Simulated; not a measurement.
# Pd2Se6Rb2, a composed functional: a self-consistent calculation at fixed positions

Program: an electronic-structure code (development build), plane waves with its own PAW datasets. The cell is a known structure type with other elements put in, at an estimated volume. It was generated, and needn't be a real material.

## Input

Lengths are in Å, energies in eV and positions fractional. Keys for the starting density, mixing and convergence are left out.

```yaml
crystal:
  lattice:
    - [6.35777202, 0.0, 0.0]
    - [3.17888551, -6.76132333, 0.0]
    - [2.83138079, 0.0, -6.94848616]
  atoms:
    - { symbol: Pd, position: [0.578, 0.844, 0.75] }
    - { symbol: Pd, position: [0.422, 0.156, 0.25] }
    - { symbol: Se, position: [0.195, 0.61, 0.75] }
    - { symbol: Se, position: [0.805, 0.39, 0.25] }
    - { symbol: Se, position: [0.8047, 0.8226, 0.9443] }
    - { symbol: Se, position: [0.3727, 0.8226, 0.5557] }
    - { symbol: Se, position: [0.1953, 0.1774, 0.0557] }
    - { symbol: Se, position: [0.6273, 0.1774, 0.4443] }
    - { symbol: Rb, position: [0.1476, 0.7048, 0.25] }
    - { symbol: Rb, position: [0.8524, 0.2952, 0.75] }
kpoints:
  mp_grid: { grid: [4, 3, 3], shift: [0.0, 0.0, 0.5] }
magnetization:
  spin_polarized: false
scf:
  occupations: { method: fermi_dirac }
  lower_state_search: "off"
hamiltonian:
  pseudopotentials: { kind: paw }
  xc: { exchange: rpw86, correlation: pbe }
basis:
  ecutwfc: 420
```

## Result

- Free energy: -53662.7294 eV per cell, -5366.2729 eV per atom (its zero depends on the PAW datasets)
- Energy extrapolated to zero smearing: -53662.6427 eV per cell
- Valence electrons: 150
- k-points at the start of the run: 19
- Spin: not polarised

Electrons near each atom are the smooth valence density's integral over a sphere (radii in Å: Pd 1.40, Se 1.40, Rb 1.40). The spheres may overlap, only waves up to 11 Å⁻¹ are summed, and the values aren't ionic charges.

| Atom | Electrons |
|---|---|
| Pd 1 | 17.30 |
| Pd 2 | 17.30 |
| Se 3 | 15.02 |
| Se 4 | 15.02 |
| Se 5 | 15.09 |
| Se 6 | 15.09 |
| Se 7 | 15.09 |
| Se 8 | 15.09 |
| Rb 9 | 7.44 |
| Rb 10 | 7.44 |

Long-wave Fourier components of the smooth valence density, as its integral over the cell times exp(-iG·r), in electrons:

| h k l | d, Å | Re | Im |
|---|---|---|---|
| 0 1 0 | 6.761 | 17.5 | 0.00 |
| 1 0 0 | 5.398 | -20.1 | 0.00 |
| 1 1 0 | 5.398 | -20.1 | 0.00 |
| 1 0 1 | 5.229 | 25.7 | 0.00 |
| 1 1 1 | 5.229 | -25.7 | 0.00 |
| 0 1 1 | 4.846 | -46.7 | 0.00 |
| 0 1 -1 | 4.846 | 46.7 | 0.00 |
| 1 0 -1 | 3.689 | 23.5 | 0.00 |
| 1 1 -1 | 3.689 | -23.5 | 0.00 |
| 1 2 0 | 3.579 | -31.3 | 0.00 |
| 1 -1 0 | 3.579 | -31.3 | 0.00 |
| 1 0 2 | 3.530 | -22.9 | 0.00 |
| 1 1 2 | 3.530 | -22.9 | 0.00 |
| 1 2 1 | 3.528 | 1.45 | 0.00 |

This state isn't known to be the ground state.
